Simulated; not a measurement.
# PrBRh3, PBE: a self-consistent calculation at fixed positions

Program: an electronic-structure code (development build), plane waves with its own PAW datasets. The cell matches entry 1511303 of the Crystallography Open Database, at 1.039 times its volume per atom.

## Input

Lengths are in Å, energies in eV and positions fractional. Keys for the starting density, mixing and convergence are left out.

```yaml
crystal:
  lattice:
    - [4.264025, 0.0, 0.0]
    - [0.0, 4.264025, 0.0]
    - [0.0, 0.0, 4.264025]
  atoms:
    - { symbol: Pr, position: [0.0, 0.0, 0.0] }
    - { symbol: B, position: [0.5, 0.5, 0.5] }
    - { symbol: Rh, position: [0.0, 0.5, 0.5] }
    - { symbol: Rh, position: [0.5, 0.0, 0.5] }
    - { symbol: Rh, position: [0.5, 0.5, 0.0] }
kpoints:
  mp_grid: { grid: [4, 4, 4], shift: [0.0, 0.0, 0.0] }
magnetization:
  spin_polarized: false
scf:
  occupations: { method: fermi_dirac }
  lower_state_search: "off"
hamiltonian:
  pseudopotentials: { kind: paw }
  xc: pbe
basis:
  ecutwfc: 420
```

## Result

- Free energy: -26302.3431 eV per cell, -5260.4686 eV per atom (its zero depends on the PAW datasets)
- Energy extrapolated to zero smearing: -26302.1105 eV per cell
- Valence electrons: 67
- k-points at the start of the run: 10
- Spin: not polarised

Electrons near each atom are the smooth valence density's integral over a sphere (radii in Å: Pr 1.40, B 1.15, Rh 1.40). The spheres may overlap, only waves up to 11 Å⁻¹ are summed, and the values aren't ionic charges.

| Atom | Electrons |
|---|---|
| Pr 1 | 10.50 |
| B 2 | 3.24 |
| Rh 3 | 16.39 |
| Rh 4 | 16.39 |
| Rh 5 | 16.39 |

Long-wave Fourier components of the smooth valence density, as its integral over the cell times exp(-iG·r), in electrons:

| h k l | d, Å | Re | Im |
|---|---|---|---|
| 0 0 1 | 4.264 | -7.13 | 0.00 |
| 0 1 0 | 4.264 | -7.13 | 0.00 |
| 1 0 0 | 4.264 | -7.13 | 0.00 |
| 0 1 1 | 3.015 | -3.84 | 0.00 |
| 0 1 -1 | 3.015 | -3.84 | 0.00 |
| 1 0 1 | 3.015 | -3.84 | 0.00 |
| 1 0 -1 | 3.015 | -3.84 | 0.00 |
| 1 1 0 | 3.015 | -3.84 | 0.00 |
| 1 -1 0 | 3.015 | -3.84 | 0.00 |
| 1 1 1 | 2.462 | 29.4 | 0.00 |
| 1 1 -1 | 2.462 | 29.4 | 0.00 |
| 1 -1 1 | 2.462 | 29.4 | 0.00 |
| 1 -1 -1 | 2.462 | 29.4 | 0.00 |
| 0 0 2 | 2.132 | 25.4 | 0.00 |

This state isn't known to be the ground state.
